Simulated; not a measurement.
# La2Rh6, revPBE with spin-orbit coupling: a self-consistent calculation at fixed positions

Program: an electronic-structure code (development build), plane waves with its own PAW datasets. The cell is a known structure type with other elements put in, at an estimated volume. It was generated, and needn't be a real material.

## Input

Lengths are in Å, energies in eV and positions fractional. Keys for the starting density, mixing and convergence are left out.

```yaml
crystal:
  lattice:
    - [4.239335, 0.0, 0.0]
    - [0.0, 8.47867, 0.0]
    - [0.0, 0.0, 4.239335]
  atoms:
    - { symbol: La, position: [0.0, 0.0, 0.0] }
    - { symbol: La, position: [0.0, 0.5, 0.0] }
    - { symbol: Rh, position: [0.0, 0.25, 0.5], spin: 1, spin_axis: [0.0, 0.0, 1.0] }
    - { symbol: Rh, position: [0.0, 0.75, 0.5], spin: 1, spin_axis: [0.0, 0.0, 1.0] }
    - { symbol: Rh, position: [0.5, 0.0, 0.5], spin: 1, spin_axis: [0.0, 0.0, 1.0] }
    - { symbol: Rh, position: [0.5, 0.5, 0.5], spin: 1, spin_axis: [0.0, 0.0, 1.0] }
    - { symbol: Rh, position: [0.5, 0.25, 0.0], spin: 1, spin_axis: [0.0, 0.0, 1.0] }
    - { symbol: Rh, position: [0.5, 0.75, 0.0], spin: 1, spin_axis: [0.0, 0.0, 1.0] }
kpoints:
  mp_grid: { grid: [4, 2, 4], shift: [0.0, 0.5, 0.0] }
magnetization:
  noncollinear: true
  spin_orbit: true
scf:
  occupations: { method: fermi_dirac }
hamiltonian:
  pseudopotentials: { kind: paw_fr }
  xc: revpbe
basis:
  ecutwfc: 420
```

## Result

- Free energy: -50987.2991 eV per cell, -6373.4124 eV per atom (its zero depends on the PAW datasets)
- Energy extrapolated to zero smearing: -50987.1692 eV per cell
- Valence electrons: 124
- k-points at the start of the run: 9
- Spin: spinor wavefunctions, with every site's spin moment under 0.01 μB

Electrons near each atom are the smooth valence density's integral over a sphere (radii in Å: La 1.40, Rh 1.40). The spheres may overlap, only waves up to 11 Å⁻¹ are summed, and the values aren't ionic charges.

| Atom | Electrons |
|---|---|
| La 1 | 8.43 |
| La 2 | 8.43 |
| Rh 3 | 16.08 |
| Rh 4 | 16.08 |
| Rh 5 | 16.08 |
| Rh 6 | 16.08 |
| Rh 7 | 16.08 |
| Rh 8 | 16.08 |

Long-wave Fourier components of the smooth valence density, as the integral over the cell of the density times exp(-iG·r), in electrons:

| h k l | d, Å | Re | Im |
|---|---|---|---|
| 0 0 1 | 4.239 | -13.9 | 0.00 |
| 0 2 0 | 4.239 | -13.9 | 0.00 |
| 1 0 0 | 4.239 | -13.9 | 0.00 |
| 0 2 1 | 2.998 | -13.3 | 0.00 |
| 0 2 -1 | 2.998 | -13.3 | 0.00 |
| 1 0 1 | 2.998 | -13.3 | 0.00 |
| 1 0 -1 | 2.998 | -13.3 | 0.00 |
| 1 2 0 | 2.998 | -13.3 | 0.00 |
| 1 -2 0 | 2.998 | -13.3 | 0.00 |
| 1 2 1 | 2.448 | 57.7 | 0.00 |
| 1 2 -1 | 2.448 | 57.7 | 0.00 |
| 1 -2 1 | 2.448 | 57.7 | 0.00 |
| 1 -2 -1 | 2.448 | 57.7 | 0.00 |
| 0 0 2 | 2.120 | 47.1 | 0.00 |

This state isn't known to be the ground state.
